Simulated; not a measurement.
# NiAl2Br4, PBE with spin-orbit coupling: a self-consistent calculation at fixed positions

Program: an electronic-structure code (development build), plane waves with its own PAW datasets. The cell is a known structure type with other elements put in, at an estimated volume. It was generated, and needn't be a real material.

## Input

Lengths are in Å, energies in eV and positions fractional. Keys for the starting density, mixing and convergence are left out.

```yaml
crystal:
  lattice:
    - [0.0, 3.849481, 0.0]
    - [6.68594, 0.0, 0.0]
    - [-3.228082, 1.92474, -6.268418]
  atoms:
    - { symbol: Ni, position: [0.5, 0.5, 0.0] }
    - { symbol: Al, position: [0.242, 0.7673, 0.516] }
    - { symbol: Al, position: [0.758, 0.2327, 0.484] }
    - { symbol: Br, position: [0.87, 0.478, 0.26] }
    - { symbol: Br, position: [0.13, 0.522, 0.74] }
    - { symbol: Br, position: [0.381, 0.942, 0.238] }
    - { symbol: Br, position: [0.619, 0.058, 0.762] }
kpoints:
  mp_grid: { grid: [5, 3, 3], shift: [0.5, 0.0, 0.0] }
magnetization:
  noncollinear: true
  spin_orbit: true
scf:
  occupations: { method: fermi_dirac, width: 0.0402 }
hamiltonian:
  pseudopotentials: { kind: paw_fr }
  xc: pbe
total_charge: 1
basis:
  ecutwfc: 420
```

## Result

- Free energy: -18057.1856 eV per cell, -2579.5979 eV per atom (its zero depends on the PAW datasets)
- Energy extrapolated to zero smearing: -18057.1736 eV per cell
- Valence electrons: 51
- k-points at the start of the run: 23
- Spin: spinor wavefunctions, with every site's spin moment under 0.01 μB

Electrons near each atom are the smooth valence density's integral over a sphere (radii in Å: Ni 1.38, Al 1.40, Br 1.40). The spheres may overlap, only waves up to 11 Å⁻¹ are summed, and the values aren't ionic charges.

| Atom | Electrons |
|---|---|
| Ni 1 | 17.16 |
| Al 2 | 1.74 |
| Al 3 | 1.74 |
| Br 4 | 6.03 |
| Br 5 | 6.03 |
| Br 6 | 6.02 |
| Br 7 | 6.02 |

Long-wave Fourier components of the smooth valence density, as its integral over the cell times exp(-iG·r), in electrons:

| h k l | d, Å | Re | Im |
|---|---|---|---|
| 0 0 1 | 6.268 | 13.0 | 0.00 |
| 0 1 0 | 5.944 | -16.8 | 0.00 |
| 0 1 -1 | 5.854 | -17.5 | 0.00 |
| 1 0 0 | 3.680 | -15.1 | 0.00 |
| 1 0 1 | 3.680 | -15.1 | 0.00 |
| 0 1 1 | 3.573 | -12.3 | 0.00 |
| 0 1 -2 | 3.515 | -14.8 | 0.00 |
| 0 2 -1 | 3.342 | 9.21 | 0.00 |
| 1 1 0 | 3.336 | 8.69 | 0.00 |
| 1 -1 1 | 3.336 | 8.69 | 0.00 |
| 0 0 2 | 3.134 | 2.89 | 0.00 |
| 0 2 0 | 2.972 | 22.2 | 0.00 |
| 1 1 1 | 2.956 | 3.45 | 0.00 |
| 1 -1 0 | 2.956 | 3.45 | 0.00 |

This state isn't known to be the ground state.
